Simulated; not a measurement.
# Ba2As, PBE: a self-consistent calculation at fixed positions

Program: an electronic-structure code (development build), plane waves with its own PAW datasets. The cell is a known structure type with other elements put in, at an estimated volume. It was generated, and needn't be a real material.

## Input

Lengths are in Å, energies in eV and positions fractional. Keys for the starting density, mixing and convergence are left out.

```yaml
crystal:
  lattice:
    - [0.0, 4.111385, 0.0]
    - [4.111385, 0.0, 0.0]
    - [2.055692, 2.055692, -7.434754]
  atoms:
    - { symbol: Ba, position: [0.37, 0.37, 0.26] }
    - { symbol: Ba, position: [0.63, 0.63, 0.74] }
    - { symbol: As, position: [0.0, 0.0, 0.0] }
kpoints:
  mp_grid: { grid: [5, 5, 3], shift: [0.0, 0.0, 0.0] }
magnetization:
  spin_polarized: false
scf:
  occupations: { method: fermi_dirac, width: 0.0123 }
  lower_state_search: "off"
hamiltonian:
  pseudopotentials: { kind: paw }
  xc: pbe
basis:
  ecutwfc: 420
```

## Result

- Free energy: -16757.1990 eV per cell, -5585.7330 eV per atom (its zero depends on the PAW datasets)
- Energy extrapolated to zero smearing: -16757.1958 eV per cell
- Valence electrons: 35
- k-points at the start of the run: 24
- Spin: not polarised

Electrons near each atom are the smooth valence density's integral over a sphere (radii in Å: Ba 1.40, As 1.40). The spheres may overlap, only waves up to 11 Å⁻¹ are summed, and the values aren't ionic charges.

| Atom | Electrons |
|---|---|
| Ba 1 | 7.34 |
| Ba 2 | 7.34 |
| As 3 | 13.93 |

Long-wave Fourier components of the smooth valence density, as its integral over the cell times exp(-iG·r), in electrons:

| h k l | d, Å | Re | Im |
|---|---|---|---|
| 0 0 1 | 7.435 | 13.2 | 0.00 |
| 0 1 0 | 3.963 | 4.91 | 0.00 |
| 0 1 1 | 3.963 | 4.90 | 0.00 |
| 1 0 0 | 3.963 | 4.91 | 0.00 |
| 1 0 1 | 3.963 | 4.90 | 0.00 |
| 0 0 2 | 3.717 | 2.13 | 0.00 |
| 0 1 -1 | 3.164 | 16.2 | 0.00 |
| 1 0 -1 | 3.164 | 16.2 | 0.00 |
| 0 1 2 | 3.164 | 16.2 | 0.00 |
| 1 0 2 | 3.164 | 16.2 | 0.00 |
| 1 1 1 | 2.907 | 16.3 | 0.00 |
| 1 -1 0 | 2.907 | 16.3 | 0.00 |
| 1 1 0 | 2.708 | 8.83 | 0.00 |
| 1 1 2 | 2.708 | 8.82 | 0.00 |

This state isn't known to be the ground state.
